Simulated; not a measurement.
# Rh3LaB, a composed functional: a self-consistent calculation at fixed positions

Program: an electronic-structure code (development build), plane waves with its own PAW datasets. The cell is strained, with displaced atoms. It was generated, and needn't be a real material.

## Input

Lengths are in Å, energies in eV and positions fractional. Keys for the starting density, mixing and convergence are left out.

```yaml
crystal:
  lattice:
    - [4.227874, 0.077902, -0.181243]
    - [0.077902, 4.263984, -0.020649]
    - [-0.181243, -0.020649, 4.365163]
  atoms:
    - { symbol: Rh, position: [0.008981, 0.473758, 0.49259] }
    - { symbol: Rh, position: [0.476678, 0.956965, 0.490755] }
    - { symbol: Rh, position: [0.483373, 0.516147, 0.99448] }
    - { symbol: La, position: [0.98747, 0.007537, 0.002483] }
    - { symbol: B, position: [0.530371, 0.471996, 0.499362] }
kpoints:
  mp_grid: { grid: [4, 4, 4], shift: [0.0, 0.5, 0.5] }
magnetization:
  spin_polarized: false
scf:
  occupations: { method: fermi_dirac }
  lower_state_search: "off"
hamiltonian:
  pseudopotentials: { kind: paw }
  xc: { exchange: rpbe, correlation: pbe }
basis:
  ecutwfc: 420
```

## Result

- Free energy: -25651.0198 eV per cell, -5130.2040 eV per atom (its zero depends on the PAW datasets)
- Energy extrapolated to zero smearing: -25650.9618 eV per cell
- Valence electrons: 65
- k-points at the start of the run: 32
- Spin: not polarised

Electrons near each atom are the smooth valence density's integral over a sphere (radii in Å: Rh 1.40, La 1.40, B 1.15). The spheres may overlap, only waves up to 11 Å⁻¹ are summed, and the values aren't ionic charges.

| Atom | Electrons |
|---|---|
| Rh 1 | 16.45 |
| Rh 2 | 16.42 |
| Rh 3 | 16.37 |
| La 4 | 8.39 |
| B 5 | 3.21 |

Long-wave Fourier components of the smooth valence density, as its integral over the cell times exp(-iG·r), in electrons:

| h k l | d, Å | Re | Im |
|---|---|---|---|
| 0 0 1 | 4.353 | -8.95 | -1.06 |
| 0 1 0 | 4.262 | -9.17 | 2.09 |
| 1 0 0 | 4.215 | -8.71 | -3.20 |
| 1 0 -1 | 3.164 | -5.36 | 1.47 |
| 0 1 -1 | 3.056 | -5.15 | 0.58 |
| 1 1 0 | 3.052 | -4.36 | -5.49 |
| 0 1 1 | 3.034 | -5.06 | -0.53 |
| 1 -1 0 | 2.944 | -5.40 | 5.79 |
| 1 0 1 | 2.908 | -5.56 | 0.74 |
| 1 1 -1 | 2.581 | 29.2 | 3.74 |
| 1 -1 -1 | 2.502 | 28.1 | -1.75 |
| 1 1 1 | 2.425 | 26.6 | 5.71 |
| 1 -1 1 | 2.380 | 26.6 | 0.55 |
| 0 0 2 | 2.177 | 25.1 | 2.05 |

This state isn't known to be the ground state.
